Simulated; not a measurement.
# Bi2In2La, PBE with spin-orbit coupling: a self-consistent calculation at fixed positions

Program: an electronic-structure code (development build), plane waves with its own PAW datasets. The cell is a known structure type with other elements put in, at an estimated volume. It was generated, and needn't be a real material.

## Input

Lengths are in Å, energies in eV and positions fractional. Keys for the starting density, mixing and convergence are left out.

```yaml
crystal:
  lattice:
    - [0.0, 4.788575, 0.0]
    - [4.788575, 0.0, 0.0]
    - [2.394287, 2.394287, -5.931366]
  atoms:
    - { symbol: Bi, position: [0.75, 0.25, 0.5] }
    - { symbol: Bi, position: [0.25, 0.75, 0.5] }
    - { symbol: In, position: [0.378, 0.378, 0.244] }
    - { symbol: In, position: [0.622, 0.622, 0.756] }
    - { symbol: La, position: [0.0, 0.0, 0.0] }
kpoints:
  mp_grid: { grid: [4, 4, 3], shift: [0.0, 0.0, 0.0] }
magnetization:
  noncollinear: true
  spin_orbit: true
scf:
  occupations: { method: fermi_dirac }
hamiltonian:
  pseudopotentials: { kind: paw_fr }
  xc: pbe
basis:
  ecutwfc: 420
```

## Result

- Free energy: -42330.5565 eV per cell, -8466.1113 eV per atom (its zero depends on the PAW datasets)
- Energy extrapolated to zero smearing: -42330.4883 eV per cell
- Valence electrons: 67
- k-points at the start of the run: 17
- Spin: spinor wavefunctions, with every site's spin moment under 0.01 μB

Electrons near each atom are the smooth valence density's integral over a sphere (radii in Å: Bi 1.40, In 1.40, La 1.40). The spheres may overlap, only waves up to 11 Å⁻¹ are summed, and the values aren't ionic charges.

| Atom | Electrons |
|---|---|
| Bi 1 | 13.09 |
| Bi 2 | 13.09 |
| In 3 | 11.68 |
| In 4 | 11.68 |
| La 5 | 8.16 |

Long-wave Fourier components of the smooth valence density, as its integral over the cell times exp(-iG·r), in electrons:

| h k l | d, Å | Re | Im |
|---|---|---|---|
| 0 0 1 | 5.931 | -15.9 | 0.00 |
| 0 1 0 | 4.440 | -7.72 | 0.00 |
| 0 1 1 | 4.440 | -7.72 | 0.00 |
| 1 0 0 | 4.440 | -7.72 | 0.00 |
| 1 0 1 | 4.440 | -7.72 | 0.00 |
| 1 1 1 | 3.386 | 3.55 | 0.00 |
| 1 -1 0 | 3.386 | 3.55 | 0.00 |
| 0 1 2 | 3.049 | 14.2 | 0.00 |
| 0 1 -1 | 3.049 | 14.2 | 0.00 |
| 1 0 2 | 3.049 | 14.2 | 0.00 |
| 1 0 -1 | 3.049 | 14.2 | 0.00 |
| 0 0 2 | 2.966 | 4.66 | 0.00 |
| 1 1 0 | 2.941 | 19.9 | 0.00 |
| 1 1 2 | 2.941 | 19.9 | 0.00 |

This state isn't known to be the ground state.
